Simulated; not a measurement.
# Sn2Zr6, r2SCAN: a self-consistent calculation at fixed positions

Program: an electronic-structure code (development build), plane waves with its own PAW datasets. The cell is a known structure type with other elements put in, at an estimated volume, with no exact symmetry. It was generated, and needn't be a real material.

## Input

Lengths are in Å, energies in eV and positions fractional. Keys for the starting density, mixing and convergence are left out.

```yaml
crystal:
  lattice:
    - [5.64317637, 0.0014746, 0.00276537]
    - [0.0014746, 5.63965763, -0.00060772]
    - [0.00276537, -0.00060772, 5.64564541]
  atoms:
    - { symbol: Sn, position: [0.976629, 0.963722, 0.026305] }
    - { symbol: Sn, position: [0.51043, 0.477342, 0.529286] }
    - { symbol: Zr, position: [0.269315, 0.022774, 0.503394] }
    - { symbol: Zr, position: [0.48801, 0.765273, 0.004613] }
    - { symbol: Zr, position: [0.74396, 0.02107, 0.433295] }
    - { symbol: Zr, position: [0.51211, 0.261801, 0.992744] }
    - { symbol: Zr, position: [0.008491, 0.487431, 0.739324] }
    - { symbol: Zr, position: [0.983326, 0.529375, 0.236925] }
kpoints:
  mp_grid: { grid: [3, 3, 3], shift: [0.5, 0.5, 0.5] }
magnetization:
  spin_polarized: false
scf:
  occupations: { method: fermi_dirac, width: 0.034 }
  lower_state_search: "off"
hamiltonian:
  pseudopotentials: { kind: paw }
  xc: r2scan
basis:
  ecutwfc: 500
```

## Result

- Free energy: -37248.9330 eV per cell, -4656.1166 eV per atom (its zero depends on the PAW datasets)
- Energy extrapolated to zero smearing: -37248.9096 eV per cell
- Valence electrons: 100
- k-points at the start of the run: 14
- Spin: not polarised

Electrons near each atom are the smooth valence density's integral over a sphere (radii in Å: Sn 1.40, Zr 1.40). The spheres may overlap, only waves up to 11 Å⁻¹ are summed, and the values aren't ionic charges.

| Atom | Electrons |
|---|---|
| Sn 1 | 12.54 |
| Sn 2 | 12.49 |
| Zr 3 | 10.08 |
| Zr 4 | 10.10 |
| Zr 5 | 10.22 |
| Zr 6 | 10.12 |
| Zr 7 | 10.06 |
| Zr 8 | 10.14 |

Long-wave Fourier components of the smooth valence density, as its integral over the cell times exp(-iG·r), in electrons:

| h k l | d, Å | Re | Im |
|---|---|---|---|
| 0 0 1 | 5.646 | 1.02 | -3.37 |
| 1 0 0 | 5.643 | -1.64 | 3.10 |
| 0 1 0 | 5.640 | 0.05 | -0.67 |
| 1 0 1 | 3.993 | 10.2 | -1.98 |
| 0 1 -1 | 3.990 | 1.77 | 12.5 |
| 1 1 0 | 3.990 | 3.45 | 5.12 |
| 0 1 1 | 3.990 | 7.58 | -0.74 |
| 1 0 -1 | 3.989 | 0.68 | 5.04 |
| 1 -1 0 | 3.988 | 2.08 | -4.36 |
| 1 1 1 | 3.259 | 4.70 | 2.87 |
| 1 -1 1 | 3.259 | 0.58 | 1.84 |
| 1 1 -1 | 3.258 | -2.07 | 2.85 |
| 1 -1 -1 | 3.256 | -0.92 | 0.97 |
| 0 0 2 | 2.823 | 23.9 | -2.84 |

This state isn't known to be the ground state.
